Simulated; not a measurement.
# Li, a composed functional: a self-consistent calculation at fixed positions

Program: an electronic-structure code (development build), plane waves with its own PAW datasets. The system is an isolated atom, molecule or cluster in a periodic box.

## Input

Lengths are in Å, energies in eV and positions fractional. Keys for the starting density, mixing and convergence are left out.

```yaml
crystal:
  lattice:
    - [9.311222, 0.0, 0.0]
    - [0.0, 10.428853, 0.0]
    - [0.0, 0.0, 8.783346]
  atoms:
    - { symbol: Li, position: [0.75343, 0.894873, 0.619053] }
kpoints:
  mp_grid: { grid: [1, 1, 1], shift: [0.0, 0.0, 0.0] }
magnetization:
  spin_polarized: false
scf:
  occupations: { method: fermi_dirac, width: 0.0866 }
  lower_state_search: "off"
hamiltonian:
  pseudopotentials: { kind: paw }
  xc: { exchange: r2scan, correlation: pbe }
basis:
  ecutwfc: 500
```

## Result

- Free energy: -203.3735 eV per cell, -203.3735 eV per atom (its zero depends on the PAW datasets)
- Energy extrapolated to zero smearing: -203.3135 eV per cell
- Valence electrons: 3
- k-points at the start of the run: 1
- Spin: not polarised

Electrons near each atom are the smooth valence density's integral over a sphere (radii in Å: Li 1.40). The spheres may overlap, only waves up to 11 Å⁻¹ are summed, and the values aren't ionic charges.

| Atom | Electrons |
|---|---|
| Li 1 | 2.16 |

Long-wave Fourier components of the smooth valence density, as its integral over the cell times exp(-iG·r), in electrons:

| h k l | d, Å | Re | Im |
|---|---|---|---|
| 0 1 0 | 10.429 | 2.13 | 1.65 |
| 1 0 0 | 9.311 | 0.06 | 2.62 |
| 0 0 1 | 8.783 | -1.88 | 1.75 |
| 1 1 0 | 6.946 | -1.44 | 1.94 |
| 1 -1 0 | 6.946 | 1.52 | 1.88 |
| 0 1 1 | 6.718 | -2.37 | 0.21 |
| 0 1 -1 | 6.718 | -0.39 | -2.35 |
| 1 0 1 | 6.389 | -1.63 | -1.68 |
| 1 0 -1 | 6.389 | 1.55 | -1.74 |
| 1 1 1 | 5.448 | -0.24 | -2.19 |
| 1 1 -1 | 5.448 | 2.17 | -0.40 |
| 1 -1 1 | 5.448 | -2.19 | -0.31 |
| 1 -1 -1 | 5.448 | 0.15 | -2.20 |
| 0 2 0 | 5.214 | 0.54 | 2.12 |

This state isn't known to be the ground state.
